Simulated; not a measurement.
# C2SH6, PBEsol: a self-consistent calculation at fixed positions

Program: an electronic-structure code (development build), plane waves with its own PAW datasets. The system is an isolated atom, molecule or cluster in a periodic box.

## Input

Lengths are in Å, energies in eV and positions fractional. Keys for the starting density, mixing and convergence are left out.

```yaml
crystal:
  lattice:
    - [11.591235, 0.0, 0.0]
    - [0.0, 11.972545, 0.0]
    - [0.0, 0.0, 10.82687]
  atoms:
    - { symbol: C, position: [0.571197339, 0.402076415, 0.46070708] }
    - { symbol: S, position: [0.52333877, 0.539377154, 0.401111913] }
    - { symbol: C, position: [0.430471498, 0.562037437, 0.527966698] }
    - { symbol: H, position: [0.507065086, 0.354762105, 0.466548646] }
    - { symbol: H, position: [0.633567519, 0.362476849, 0.3923022] }
    - { symbol: H, position: [0.616799758, 0.399422754, 0.539612001] }
    - { symbol: H, position: [0.496667486, 0.592004196, 0.6076978] }
    - { symbol: H, position: [0.386450275, 0.496140819, 0.563715477] }
    - { symbol: H, position: [0.366432481, 0.645237895, 0.517193092] }
kpoints:
  mp_grid: { grid: [1, 1, 1], shift: [0.0, 0.0, 0.0] }
magnetization:
  spin_polarized: false
scf:
  occupations: { method: fermi_dirac }
  lower_state_search: "off"
hamiltonian:
  pseudopotentials: { kind: paw }
  xc: pbesol
basis:
  ecutwfc: 420
```

## Result

- Free energy: -1471.6181 eV per cell, -163.5131 eV per atom (its zero depends on the PAW datasets)
- Energy extrapolated to zero smearing: -1471.6181 eV per cell
- Valence electrons: 20
- k-points at the start of the run: 1
- Spin: not polarised

Electrons near each atom are the smooth valence density's integral over a sphere (radii in Å: C 1.06, S 1.32, H 0.66). The spheres may overlap, only waves up to 11 Å⁻¹ are summed, and the values aren't ionic charges.

| Atom | Electrons |
|---|---|
| C 1 | 4.69 |
| S 2 | 5.68 |
| C 3 | 4.37 |
| H 4 | 1.09 |
| H 5 | 0.81 |
| H 6 | 0.98 |
| H 7 | 0.75 |
| H 8 | 0.96 |
| H 9 | 0.70 |

Long-wave Fourier components of the smooth valence density, as its integral over the cell times exp(-iG·r), in electrons:

| h k l | d, Å | Re | Im |
|---|---|---|---|
| 0 1 0 | 11.973 | -16.7 | -0.09 |
| 1 0 0 | 11.591 | -17.3 | 0.93 |
| 0 0 1 | 10.827 | -17.2 | -3.15 |
| 1 1 0 | 8.328 | 17.2 | -0.60 |
| 1 -1 0 | 8.328 | 11.8 | -0.49 |
| 0 1 1 | 8.030 | 13.5 | 2.93 |
| 0 1 -1 | 8.030 | 15.1 | -2.38 |
| 1 0 1 | 7.912 | 16.6 | 2.25 |
| 1 0 -1 | 7.912 | 13.1 | -3.50 |
| 1 1 1 | 6.601 | -15.7 | -2.46 |
| 1 1 -1 | 6.601 | -14.2 | 2.78 |
| 1 -1 1 | 6.601 | -11.9 | -1.81 |
| 1 -1 -1 | 6.601 | -7.85 | 2.82 |
| 0 2 0 | 5.986 | 8.96 | -0.61 |

This state isn't known to be the ground state.
